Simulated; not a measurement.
# Cs2Y2Cd2Se6, PBE: a self-consistent calculation at fixed positions

Program: an electronic-structure code (development build), plane waves with its own PAW datasets. The cell is a slab in vacuum. It was generated, and needn't be a real material.

## Input

Lengths are in Å, energies in eV and positions fractional. Keys for the starting density, mixing and convergence are left out.

```yaml
crystal:
  lattice:
    - [4.23861, 0.0, 0.0]
    - [-0.083872, -11.233444, 0.0]
    - [0.0, 0.0, 16.451632]
  atoms:
    - { symbol: Cs, position: [0.065413, 0.74754, 0.340868] }
    - { symbol: Cs, position: [0.582162, 0.26792, 0.304556] }
    - { symbol: "Y", position: [0.094427, 0.976372, 0.076866] }
    - { symbol: "Y", position: [0.064262, 0.50022, 0.092627] }
    - { symbol: Cd, position: [0.598117, 0.755013, 0.121396] }
    - { symbol: Cd, position: [0.597703, 0.238986, 0.052464] }
    - { symbol: Se, position: [0.488332, 0.967659, 0.201449] }
    - { symbol: Se, position: [0.056474, 0.432665, 0.443122] }
    - { symbol: Se, position: [0.05559, 0.056154, 0.453647] }
    - { symbol: Se, position: [0.611972, 0.529914, 0.209287] }
    - { symbol: Se, position: [0.055766, 0.764397, 0.023252] }
    - { symbol: Se, position: [0.05399, 0.241727, 0.156501] }
kpoints:
  mp_grid: { grid: [4, 2, 1], shift: [0.0, 0.5, 0.0] }
magnetization:
  spin_polarized: false
scf:
  occupations: { method: fermi_dirac }
  lower_state_search: "off"
hamiltonian:
  pseudopotentials: { kind: paw }
  xc: pbe
basis:
  ecutwfc: 420
```

## Result

- Free energy: -68367.4853 eV per cell, -5697.2904 eV per atom (its zero depends on the PAW datasets)
- Energy extrapolated to zero smearing: -68367.2326 eV per cell
- Valence electrons: 176
- k-points at the start of the run: 4
- Spin: not polarised

Electrons near each atom are the smooth valence density's integral over a sphere (radii in Å: Cs 1.40, Y 1.40, Cd 1.40, Se 1.40). The spheres may overlap, only waves up to 11 Å⁻¹ are summed, and the values aren't ionic charges.

| Atom | Electrons |
|---|---|
| Cs 1 | 6.67 |
| Cs 2 | 6.72 |
| Y 3 | 8.89 |
| Y 4 | 8.72 |
| Cd 5 | 18.74 |
| Cd 6 | 18.68 |
| Se 7 | 14.96 |
| Se 8 | 14.63 |
| Se 9 | 14.58 |
| Se 10 | 14.96 |
| Se 11 | 15.14 |
| Se 12 | 15.03 |

Long-wave Fourier components of the smooth valence density, as its integral over the cell times exp(-iG·r), in electrons:

| h k l | d, Å | Re | Im |
|---|---|---|---|
| 0 0 1 | 16.452 | 46.5 | -102 |
| 0 1 0 | 11.233 | 3.41 | -4.51 |
| 0 1 1 | 9.277 | 2.61 | 15.9 |
| 0 1 -1 | 9.277 | 6.00 | 13.6 |
| 0 0 2 | 8.226 | 23.1 | -51.6 |
| 0 1 2 | 6.637 | 13.1 | -8.90 |
| 0 1 -2 | 6.637 | -0.39 | 0.11 |
| 0 2 0 | 5.617 | -12.4 | 5.31 |
| 0 0 3 | 5.484 | -29.0 | -54.9 |
| 0 2 1 | 5.316 | -40.4 | 3.47 |
| 0 2 -1 | 5.316 | -46.0 | -1.05 |
| 0 1 3 | 4.928 | -6.58 | 5.16 |
| 0 1 -3 | 4.928 | 4.30 | 10.8 |
| 0 2 2 | 4.638 | -14.6 | 21.7 |

This state isn't known to be the ground state.
